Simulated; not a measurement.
# PbGaIr3, a composed functional: a self-consistent calculation at fixed positions

Program: an electronic-structure code (development build), plane waves with its own PAW datasets. The cell is a known structure type with other elements put in, then strained and with its atoms displaced. It was generated, and needn't be a real material.

## Input

Lengths are in Å, energies in eV and positions fractional. Keys for the starting density, mixing and convergence are left out.

```yaml
crystal:
  lattice:
    - [4.780699, -0.000369, -0.108443]
    - [-0.000369, 4.573701, 0.0928]
    - [-0.108443, 0.0928, 4.642082]
  atoms:
    - { symbol: Pb, position: [0.989728, 0.005186, 0.987067] }
    - { symbol: Ga, position: [0.505217, 0.468019, 0.530963] }
    - { symbol: Ir, position: [0.950415, 0.481125, 0.483939] }
    - { symbol: Ir, position: [0.48504, 0.976175, 0.510157] }
    - { symbol: Ir, position: [0.534393, 0.519931, 0.966237] }
kpoints:
  mp_grid: { grid: [4, 4, 4], shift: [0.0, 0.5, 0.5] }
magnetization:
  spin_polarized: false
scf:
  occupations: { method: gaussian, width: 0.0115 }
  lower_state_search: "off"
hamiltonian:
  pseudopotentials: { kind: paw }
  xc: { exchange: pbe, correlation: pbe }
basis:
  ecutwfc: 420
```

## Result

- Free energy: -51488.4974 eV per cell, -10297.6995 eV per atom (its zero depends on the PAW datasets)
- Energy extrapolated to zero smearing: -51488.4971 eV per cell
- Valence electrons: 78
- k-points at the start of the run: 32
- Spin: not polarised

Electrons near each atom are the smooth valence density's integral over a sphere (radii in Å: Pb 1.40, Ga 1.40, Ir 1.40). The spheres may overlap, only waves up to 11 Å⁻¹ are summed, and the values aren't ionic charges.

| Atom | Electrons |
|---|---|
| Pb 1 | 11.83 |
| Ga 2 | 13.98 |
| Ir 3 | 15.86 |
| Ir 4 | 15.85 |
| Ir 5 | 16.01 |

Long-wave Fourier components of the smooth valence density, as its integral over the cell times exp(-iG·r), in electrons:

| h k l | d, Å | Re | Im |
|---|---|---|---|
| 1 0 0 | 4.777 | -14.4 | 6.90 |
| 0 0 1 | 4.636 | -14.0 | 5.34 |
| 0 1 0 | 4.571 | -13.6 | -0.43 |
| 1 0 -1 | 3.406 | 7.92 | 5.49 |
| 0 1 1 | 3.322 | 6.66 | 0.90 |
| 1 1 0 | 3.305 | 7.40 | -8.99 |
| 1 -1 0 | 3.300 | 6.71 | -3.94 |
| 1 0 1 | 3.253 | 7.34 | -5.03 |
| 0 1 -1 | 3.191 | 6.76 | 4.23 |
| 1 -1 -1 | 2.769 | 25.1 | -1.38 |
| 1 1 -1 | 2.694 | 22.9 | -2.47 |
| 1 1 1 | 2.687 | 23.0 | 5.97 |
| 1 -1 1 | 2.615 | 23.8 | 7.18 |
| 2 0 0 | 2.388 | 33.9 | 2.91 |

This state isn't known to be the ground state.
